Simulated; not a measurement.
# F6FeNb, PBE with spin-orbit coupling: a self-consistent calculation at fixed positions

Program: an electronic-structure code (development build), plane waves with its own PAW datasets. The cell is strained, with displaced atoms. It was generated, and needn't be a real material.

## Input

Lengths are in Å, energies in eV and positions fractional. Keys for the starting density, mixing and convergence are left out.

```yaml
crystal:
  lattice:
    - [5.067204, -0.02273, 0.282202]
    - [-2.553287, 4.662748, -0.309917]
    - [-2.29594, 1.393128, 4.561224]
  atoms:
    - { symbol: F, position: [0.353211, 0.285193, 0.260623] }
    - { symbol: F, position: [0.783017, 0.905622, 0.233625] }
    - { symbol: F, position: [0.182574, 0.696436, 0.278947] }
    - { symbol: F, position: [0.650479, 0.760366, 0.766908] }
    - { symbol: F, position: [0.281905, 0.147458, 0.753822] }
    - { symbol: F, position: [0.843048, 0.426874, 0.726604] }
    - { symbol: Fe, position: [0.992831, 0.005871, 0.03923], spin: 4, spin_axis: [-0.43376, 0.2632, 0.86173] }
    - { symbol: Nb, position: [0.509068, 0.473632, 0.528298], spin: -1, spin_axis: [-0.43376, 0.2632, 0.86173] }
kpoints:
  mp_grid: { grid: [4, 4, 4], shift: [0.5, 0.0, 0.5] }
magnetization:
  noncollinear: true
  spin_orbit: true
scf:
  occupations: { method: methfessel_paxton, width: 0.0912 }
hamiltonian:
  pseudopotentials: { kind: paw_fr }
  xc: pbe
basis:
  ecutwfc: 420
```

## Result

- Free energy: -13884.0963 eV per cell, -1735.5120 eV per atom (its zero depends on the PAW datasets)
- Energy extrapolated to zero smearing: -13884.0969 eV per cell
- Valence electrons: 71
- k-points at the start of the run: 64
- Spin: spinor wavefunctions
- Total spin moment of the cell: about (-2.5, 0.0, 1.7) μB

Electrons near each atom are the smooth valence density's integral over a sphere (radii in Å: F 0.96, Fe 1.40, Nb 1.40). The spheres may overlap, only waves up to 11 Å⁻¹ are summed, and the values aren't ionic charges. The spin moments are the program's own, under a smooth weight round each atom that overlaps its neighbours', so an atom can show some of a neighbour's spin and they needn't add up to the total.

| Atom | Electrons | Spin moment (x, y, z), μB |
|---|---|---|
| F 1 | 6.87 | -0.05, 0.00, 0.03 |
| F 2 | 6.99 | -0.65, 0.00, 0.43 |
| F 3 | 6.71 | -0.10, 0.00, 0.07 |
| F 4 | 6.75 | -0.08, 0.00, 0.05 |
| F 5 | 6.81 | 0.03, 0.01, -0.02 |
| F 6 | 6.88 | 0.04, 0.01, -0.02 |
| Fe 7 | 17.05 | -2.72, -0.01, 1.83 |
| Nb 8 | 12.98 | 0.46, 0.04, -0.29 |

Long-wave Fourier components of the smooth valence density, as its integral over the cell times exp(-iG·r), in electrons:

| h k l | d, Å | Re | Im |
|---|---|---|---|
| 0 0 1 | 4.729 | 2.83 | -1.64 |
| 0 1 0 | 4.508 | 4.60 | 0.01 |
| 1 0 0 | 4.300 | 2.84 | 0.67 |
| 1 -1 -1 | 4.091 | 1.33 | 6.30 |
| 1 -1 0 | 3.999 | 28.3 | -3.34 |
| 0 1 1 | 3.764 | 26.5 | -5.97 |
| 1 0 -1 | 3.660 | 27.0 | 7.68 |
| 0 1 -1 | 2.920 | 14.7 | 7.81 |
| 1 0 1 | 2.852 | 8.90 | -3.68 |
| 1 -2 -1 | 2.642 | 1.78 | -5.34 |
| 1 1 0 | 2.635 | 5.33 | 2.93 |
| 1 -1 -2 | 2.613 | 8.15 | 8.28 |
| 1 -1 1 | 2.542 | 11.0 | 1.50 |
| 2 -1 -1 | 2.523 | 2.83 | 3.80 |

This state isn't known to be the ground state.
